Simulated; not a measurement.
# Ag2Nd2, PBE with spin-orbit coupling: a self-consistent calculation at fixed positions

Program: an electronic-structure code (development build), plane waves with its own PAW datasets. The cell matches entry 1509480 of the Crystallography Open Database, at 1.004 times its volume per atom.

## Input

Lengths are in Å, energies in eV and positions fractional. Keys for the starting density, mixing and convergence are left out.

```yaml
crystal:
  lattice:
    - [7.43077177, 0.0, 0.0]
    - [0.0, 3.71538589, 0.0]
    - [0.0, 0.0, 3.71538589]
  atoms:
    - { symbol: Ag, position: [0.0, 0.0, 0.0] }
    - { symbol: Ag, position: [0.5, 0.0, 0.0] }
    - { symbol: Nd, position: [0.25, 0.5, 0.5], spin: 3, spin_axis: [0.25411, -0.54858, 0.79655] }
    - { symbol: Nd, position: [0.75, 0.5, 0.5], spin: 3, spin_axis: [0.25411, -0.54858, 0.79655] }
kpoints:
  mp_grid: { grid: [3, 5, 5], shift: [0.0, 0.0, 0.0] }
magnetization:
  noncollinear: true
  spin_orbit: true
scf:
  occupations: { method: methfessel_paxton, width: 0.0105 }
hamiltonian:
  pseudopotentials: { kind: paw_fr }
  xc: pbe
basis:
  ecutwfc: 420
```

## Result

- Free energy: -29863.0667 eV per cell, -7465.7667 eV per atom (its zero depends on the PAW datasets)
- Energy extrapolated to zero smearing: -29863.0667 eV per cell
- Valence electrons: 66
- k-points at the start of the run: 38
- Spin: spinor wavefunctions
- Total spin moment of the cell: about (-0.2, -6.5, 2.9) μB

Electrons near each atom are the smooth valence density's integral over a sphere (radii in Å: Ag 1.40, Nd 1.40). The spheres may overlap, only waves up to 11 Å⁻¹ are summed, and the values aren't ionic charges. The spin moments are the program's own, under a smooth weight round each atom that overlaps its neighbours', so an atom can show some of a neighbour's spin and they needn't add up to the total.

| Atom | Electrons | Spin moment (x, y, z), μB |
|---|---|---|
| Ag 1 | 18.11 | 0.00, -0.02, 0.01 |
| Ag 2 | 18.11 | 0.00, -0.02, 0.01 |
| Nd 3 | 11.53 | -0.10, -2.79, 1.24 |
| Nd 4 | 11.53 | -0.10, -2.79, 1.24 |

Long-wave Fourier components of the smooth valence density, as its integral over the cell times exp(-iG·r), in electrons:

| h k l | d, Å | Re | Im |
|---|---|---|---|
| 0 0 1 | 3.715 | 12.4 | 0.00 |
| 0 1 0 | 3.715 | 12.4 | 0.00 |
| 2 0 0 | 3.715 | 12.4 | 0.00 |
| 0 1 1 | 2.627 | 33.6 | 0.00 |
| 0 1 -1 | 2.627 | 33.6 | 0.00 |
| 2 0 1 | 2.627 | 33.6 | 0.00 |
| 2 0 -1 | 2.627 | 33.6 | 0.00 |
| 2 1 0 | 2.627 | 33.6 | 0.00 |
| 2 -1 0 | 2.627 | 33.6 | 0.00 |
| 2 1 1 | 2.145 | 10.3 | 0.00 |
| 2 1 -1 | 2.145 | 10.3 | 0.00 |
| 2 -1 1 | 2.145 | 10.3 | 0.00 |
| 2 -1 -1 | 2.145 | 10.3 | 0.00 |
| 0 0 2 | 1.858 | 20.1 | 0.00 |

This state isn't known to be the ground state. An open f shell has many self-consistent states, and a run often ends in a higher one.
